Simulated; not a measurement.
# MgLiSnCuSr2Ni2O4, r2SCAN: a self-consistent calculation at fixed positions

Program: an electronic-structure code (development build), plane waves with its own PAW datasets. The cell is a stack of two films. It was generated, and needn't be a real material.

## Input

Lengths are in Å, energies in eV and positions fractional. Keys for the starting density, mixing and convergence are left out.

```yaml
crystal:
  lattice:
    - [4.060909, 0.001029, 0.004345]
    - [-1.079091, 3.614768, 0.004951]
    - [0.012826, 0.020284, 11.969705]
  atoms:
    - { symbol: Mg, position: [0.667554, 0.720322, 0.288346] }
    - { symbol: Li, position: [0.620039, 0.720333, 0.039197] }
    - { symbol: Sn, position: [0.332144, 0.039208, 0.118751] }
    - { symbol: Cu, position: [0.992921, 0.378518, 0.204203] }
    - { symbol: Sr, position: [0.571783, 0.323627, 0.871457] }
    - { symbol: Sr, position: [0.983425, 0.244185, 0.456094] }
    - { symbol: Ni, position: [0.524948, 0.80144, 0.580084] }
    - { symbol: Ni, position: [0.035829, 0.799896, 0.738686] }
    - { symbol: O, position: [0.514956, 0.761639, 0.727489] }
    - { symbol: O, position: [0.010053, 0.761879, 0.584249] }
    - { symbol: O, position: [0.507867, 0.773647, 0.436101] }
    - { symbol: O, position: [0.995337, 0.769986, 0.887405] }
kpoints:
  mp_grid: { grid: [5, 5, 2], shift: [0.5, 0.0, 0.5] }
magnetization:
  spin_polarized: false
scf:
  occupations: { method: cold, width: 0.0822 }
  lower_state_search: "off"
hamiltonian:
  pseudopotentials: { kind: paw }
  xc: r2scan
basis:
  ecutwfc: 500
```

## Result

- Free energy: -35877.1396 eV per cell, -2989.7616 eV per atom (its zero depends on the PAW datasets)
- Energy extrapolated to zero smearing: -35877.1389 eV per cell
- Valence electrons: 126
- k-points at the start of the run: 25
- Spin: not polarised

Electrons near each atom are the smooth valence density's integral over a sphere (radii in Å: Mg 1.40, Li 1.40, Sn 1.40, Cu 1.40, Sr 1.40, Ni 1.38, O 0.95). The spheres may overlap, only waves up to 11 Å⁻¹ are summed, and the values aren't ionic charges.

| Atom | Electrons |
|---|---|
| Mg 1 | 9.45 |
| Li 2 | 3.27 |
| Sn 3 | 12.53 |
| Cu 4 | 18.79 |
| Sr 5 | 8.38 |
| Sr 6 | 8.32 |
| Ni 7 | 18.75 |
| Ni 8 | 18.34 |
| O 9 | 5.74 |
| O 10 | 5.73 |
| O 11 | 5.86 |
| O 12 | 5.77 |

Long-wave Fourier components of the smooth valence density, as its integral over the cell times exp(-iG·r), in electrons:

| h k l | d, Å | Re | Im |
|---|---|---|---|
| 0 0 1 | 11.970 | -10.5 | 3.59 |
| 0 0 2 | 5.985 | -18.6 | -19.8 |
| 0 0 3 | 3.990 | -20.8 | 7.06 |
| 1 0 0 | 3.892 | 6.16 | 3.22 |
| 1 0 1 | 3.704 | 10.1 | -9.73 |
| 1 0 -1 | 3.697 | 5.84 | -3.72 |
| 0 1 0 | 3.615 | 4.95 | 33.1 |
| 0 1 1 | 3.464 | -34.1 | -9.61 |
| 0 1 -1 | 3.457 | 27.3 | -32.8 |
| 1 0 2 | 3.267 | -34.3 | 0.01 |
| 1 0 -2 | 3.258 | -12.1 | -2.92 |
| 1 -1 0 | 3.132 | -6.13 | 4.98 |
| 0 1 2 | 3.099 | 16.4 | -12.7 |
| 0 1 -2 | 3.090 | 2.35 | 4.06 |

This state isn't known to be the ground state.
